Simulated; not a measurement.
# Li2Co2F8, r2SCAN: a self-consistent calculation at fixed positions

Program: an electronic-structure code (development build), plane waves with its own PAW datasets. The cell is disordered. It was generated, and needn't be a real material.

## Input

Lengths are in Å, energies in eV and positions fractional. Keys for the starting density, mixing and convergence are left out.

```yaml
crystal:
  lattice:
    - [5.176506, 0.436659, 0.388259]
    - [0.081231, 4.733432, -0.828973]
    - [-0.690025, -0.152335, 5.546824]
  atoms:
    - { symbol: Li, position: [0.514613, 0.427586, 0.722065] }
    - { symbol: Li, position: [0.683397, 0.932891, 0.170374] }
    - { symbol: Co, position: [0.171364, 0.07704, 0.440669] }
    - { symbol: Co, position: [0.772236, 0.895051, 0.667985] }
    - { symbol: F, position: [0.136377, 0.052431, 0.042986] }
    - { symbol: F, position: [0.453601, 0.670878, 0.389137] }
    - { symbol: F, position: [0.163103, 0.654215, 0.563032] }
    - { symbol: F, position: [0.390656, 0.291598, 0.067699] }
    - { symbol: F, position: [0.946942, 0.443227, 0.678714] }
    - { symbol: F, position: [0.377214, 0.899673, 0.837103] }
    - { symbol: F, position: [0.107903, 0.703141, 0.892818] }
    - { symbol: F, position: [0.036095, 0.384402, 0.980556] }
kpoints:
  mp_grid: { grid: [4, 4, 4], shift: [0.0, 0.5, 0.5] }
magnetization:
  spin_polarized: false
scf:
  occupations: { method: fermi_dirac }
  lower_state_search: "off"
hamiltonian:
  pseudopotentials: { kind: paw }
  xc: r2scan
basis:
  ecutwfc: 500
```

## Result

- Free energy: -17125.4181 eV per cell, -1427.1182 eV per atom (its zero depends on the PAW datasets)
- Energy extrapolated to zero smearing: -17125.1745 eV per cell
- Valence electrons: 96
- k-points at the start of the run: 32
- Spin: not polarised

Electrons near each atom are the smooth valence density's integral over a sphere (radii in Å: Li 1.40, Co 1.39, F 0.96). The spheres may overlap, only waves up to 11 Å⁻¹ are summed, and the values aren't ionic charges.

| Atom | Electrons |
|---|---|
| Li 1 | 2.52 |
| Li 2 | 2.36 |
| Co 3 | 15.83 |
| Co 4 | 15.88 |
| F 5 | 6.64 |
| F 6 | 6.62 |
| F 7 | 6.68 |
| F 8 | 6.65 |
| F 9 | 6.69 |
| F 10 | 6.69 |
| F 11 | 6.66 |
| F 12 | 6.60 |

Long-wave Fourier components of the smooth valence density, as the integral over the cell of the density times exp(-iG·r), in electrons:

| h k l | d, Å | Re | Im |
|---|---|---|---|
| 0 0 1 | 5.475 | -7.63 | 18.0 |
| 1 0 0 | 5.187 | 14.9 | -20.2 |
| 0 1 0 | 4.695 | 14.8 | 8.06 |
| 0 1 -1 | 3.970 | 6.68 | -9.29 |
| 1 0 -1 | 3.832 | 11.1 | -12.5 |
| 1 0 1 | 3.702 | -13.9 | 5.03 |
| 1 1 0 | 3.624 | -8.23 | -5.48 |
| 1 -1 0 | 3.353 | 7.51 | 3.32 |
| 1 1 -1 | 3.301 | 7.58 | 13.3 |
| 0 1 1 | 3.261 | -19.7 | -10.6 |
| 1 -1 1 | 3.023 | -13.4 | -18.2 |
| 1 1 1 | 2.804 | -16.5 | -2.60 |
| 0 0 2 | 2.738 | 12.9 | -2.59 |
| 1 -1 -1 | 2.720 | -4.07 | 7.38 |

This state isn't known to be the ground state. Spin polarisation was switched off, and a magnetic state may lie much lower.
